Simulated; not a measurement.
# La6Os12, r2SCAN: a self-consistent calculation at fixed positions

Program: an electronic-structure code (development build), plane waves with its own PAW datasets. The cell is a slab in vacuum. It was generated, and needn't be a real material.

## Input

Lengths are in Å, energies in eV and positions fractional. Keys for the starting density, mixing and convergence are left out.

```yaml
crystal:
  lattice:
    - [5.851636, 0.0, 0.0]
    - [2.604741, 4.656062, 0.0]
    - [0.0, 0.0, 28.68327614]
  atoms:
    - { symbol: La, position: [0.089394, 0.068124, 0.29633993] }
    - { symbol: La, position: [0.432692, 0.463939, 0.45343529] }
    - { symbol: La, position: [0.874796, 0.823341, 0.61099887] }
    - { symbol: La, position: [0.401125, 0.436339, 0.33446744] }
    - { symbol: La, position: [0.823543, 0.761674, 0.48876256] }
    - { symbol: La, position: [0.197741, 0.160208, 0.64206715] }
    - { symbol: Os, position: [0.972289, 0.90146, 0.40080641] }
    - { symbol: Os, position: [0.314672, 0.302485, 0.54812267] }
    - { symbol: Os, position: [0.724074, 0.685846, 0.70109353] }
    - { symbol: Os, position: [0.467624, 0.969438, 0.3879655] }
    - { symbol: Os, position: [0.855561, 0.282644, 0.54629411] }
    - { symbol: Os, position: [0.215517, 0.64858, 0.70366007] }
    - { symbol: Os, position: [0.733983, 0.72729, 0.31098316] }
    - { symbol: Os, position: [0.106444, 0.094836, 0.47251709] }
    - { symbol: Os, position: [0.487225, 0.486105, 0.63413793] }
    - { symbol: Os, position: [0.931142, 0.471496, 0.39485498] }
    - { symbol: Os, position: [0.315696, 0.809426, 0.55113939] }
    - { symbol: Os, position: [0.735762, 0.123809, 0.70155928] }
kpoints:
  mp_grid: { grid: [4, 4, 1], shift: [0.5, 0.5, 0.0] }
magnetization:
  spin_polarized: false
scf:
  occupations: { method: methfessel_paxton, width: 0.0971 }
  lower_state_search: "off"
hamiltonian:
  pseudopotentials: { kind: paw }
  xc: r2scan
efield:
  axis: 3
  dipole_correction: true
  amplitude: 0.134
basis:
  ecutwfc: 500
```

## Result

- Free energy: -174349.3439 eV per cell, -9686.0747 eV per atom (its zero depends on the PAW datasets)
- Energy extrapolated to zero smearing: -174349.3436 eV per cell
- Valence electrons: 258
- k-points at the start of the run: 8
- Spin: not polarised

Electrons near each atom are the smooth valence density's integral over a sphere (radii in Å: La 1.40, Os 1.40). The spheres may overlap, only waves up to 11 Å⁻¹ are summed, and the values aren't ionic charges.

| Atom | Electrons |
|---|---|
| La 1 | 8.24 |
| La 2 | 8.37 |
| La 3 | 8.42 |
| La 4 | 8.37 |
| La 5 | 8.42 |
| La 6 | 8.37 |
| Os 7 | 14.97 |
| Os 8 | 14.84 |
| Os 9 | 14.77 |
| Os 10 | 14.80 |
| Os 11 | 14.89 |
| Os 12 | 14.72 |
| Os 13 | 14.68 |
| Os 14 | 14.98 |
| Os 15 | 14.90 |
| Os 16 | 14.89 |
| Os 17 | 14.87 |
| Os 18 | 14.84 |

Long-wave Fourier components of the smooth valence density, as its integral over the cell times exp(-iG·r), in electrons:

| h k l | d, Å | Re | Im |
|---|---|---|---|
| 0 0 1 | 28.683 | -174 | 16.7 |
| 0 0 2 | 14.342 | 17.7 | -5.66 |
| 0 0 3 | 9.561 | 54.2 | -16.6 |
| 0 0 4 | 7.171 | -15.6 | 13.4 |
| 0 0 5 | 5.737 | -28.5 | 17.4 |
| 1 0 0 | 5.107 | 9.35 | 2.06 |
| 1 0 1 | 5.028 | -9.01 | -3.20 |
| 1 0 -1 | 5.028 | -10.4 | 20.0 |
| 1 0 2 | 4.811 | 3.84 | -8.79 |
| 1 0 -2 | 4.811 | 18.8 | -40.0 |
| 1 1 0 | 4.800 | 4.31 | -4.47 |
| 0 0 6 | 4.780 | 7.84 | -40.3 |
| 1 1 1 | 4.734 | -20.8 | 32.5 |
| 1 1 -1 | 4.734 | 12.3 | -14.6 |

This state isn't known to be the ground state.
